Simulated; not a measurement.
# Au2La2Mg4, PBE with spin-orbit coupling: a self-consistent calculation at fixed positions

Program: an electronic-structure code (development build), plane waves with its own PAW datasets. The cell is strained, with displaced atoms. It was generated, and needn't be a real material.

## Input

Lengths are in Å, energies in eV and positions fractional. Keys for the starting density, mixing and convergence are left out.

```yaml
crystal:
  lattice:
    - [4.60837, -0.023283, 0.064655]
    - [2.331529, -5.388091, 0.041138]
    - [-0.115822, 0.01344, -8.100431]
  atoms:
    - { symbol: Au, position: [0.819608, 0.458069, 0.751361] }
    - { symbol: Au, position: [0.170204, 0.571001, 0.220609] }
    - { symbol: La, position: [0.059586, 0.87182, 0.754606] }
    - { symbol: La, position: [0.969368, 0.130671, 0.220215] }
    - { symbol: Mg, position: [0.379642, 0.298575, 0.980749] }
    - { symbol: Mg, position: [0.696875, 0.683744, 0.447106] }
    - { symbol: Mg, position: [0.637477, 0.721801, 0.068266] }
    - { symbol: Mg, position: [0.386799, 0.280671, 0.522157] }
kpoints:
  mp_grid: { grid: [4, 4, 3], shift: [0.0, 0.0, 0.5] }
magnetization:
  noncollinear: true
  spin_orbit: true
scf:
  occupations: { method: fermi_dirac }
hamiltonian:
  pseudopotentials: { kind: paw_fr }
  xc: pbe
basis:
  ecutwfc: 420
```

## Result

- Free energy: -46583.1797 eV per cell, -5822.8975 eV per atom (its zero depends on the PAW datasets)
- Energy extrapolated to zero smearing: -46583.0886 eV per cell
- Valence electrons: 100
- k-points at the start of the run: 26
- Spin: spinor wavefunctions, with every site's spin moment under 0.01 μB

Electrons near each atom are the smooth valence density's integral over a sphere (radii in Å: Au 1.40, La 1.40, Mg 1.40). The spheres may overlap, only waves up to 11 Å⁻¹ are summed, and the values aren't ionic charges.

| Atom | Electrons |
|---|---|
| Au 1 | 17.85 |
| Au 2 | 18.00 |
| La 3 | 8.16 |
| La 4 | 8.24 |
| Mg 5 | 9.11 |
| Mg 6 | 8.96 |
| Mg 7 | 9.08 |
| Mg 8 | 8.87 |

Long-wave Fourier components of the smooth valence density, as its integral over the cell times exp(-iG·r), in electrons:

| h k l | d, Å | Re | Im |
|---|---|---|---|
| 0 0 1 | 8.098 | 5.12 | -4.08 |
| 0 1 0 | 5.376 | -29.1 | 2.37 |
| 0 1 -1 | 4.485 | -9.48 | 0.75 |
| 0 1 1 | 4.473 | 8.04 | 0.95 |
| 1 1 0 | 4.250 | -11.4 | 1.67 |
| 1 0 0 | 4.219 | 5.28 | 2.34 |
| 0 0 2 | 4.049 | -12.5 | -8.27 |
| 1 1 -1 | 3.806 | -13.7 | -0.25 |
| 1 0 -1 | 3.780 | 15.7 | -4.41 |
| 1 1 1 | 3.722 | 17.9 | 3.64 |
| 1 0 1 | 3.704 | -14.7 | -3.27 |
| 0 1 -2 | 3.239 | 8.33 | -7.58 |
| 0 1 2 | 3.229 | 11.6 | -3.67 |
| 1 1 -2 | 2.972 | -19.6 | 6.13 |

This state isn't known to be the ground state.
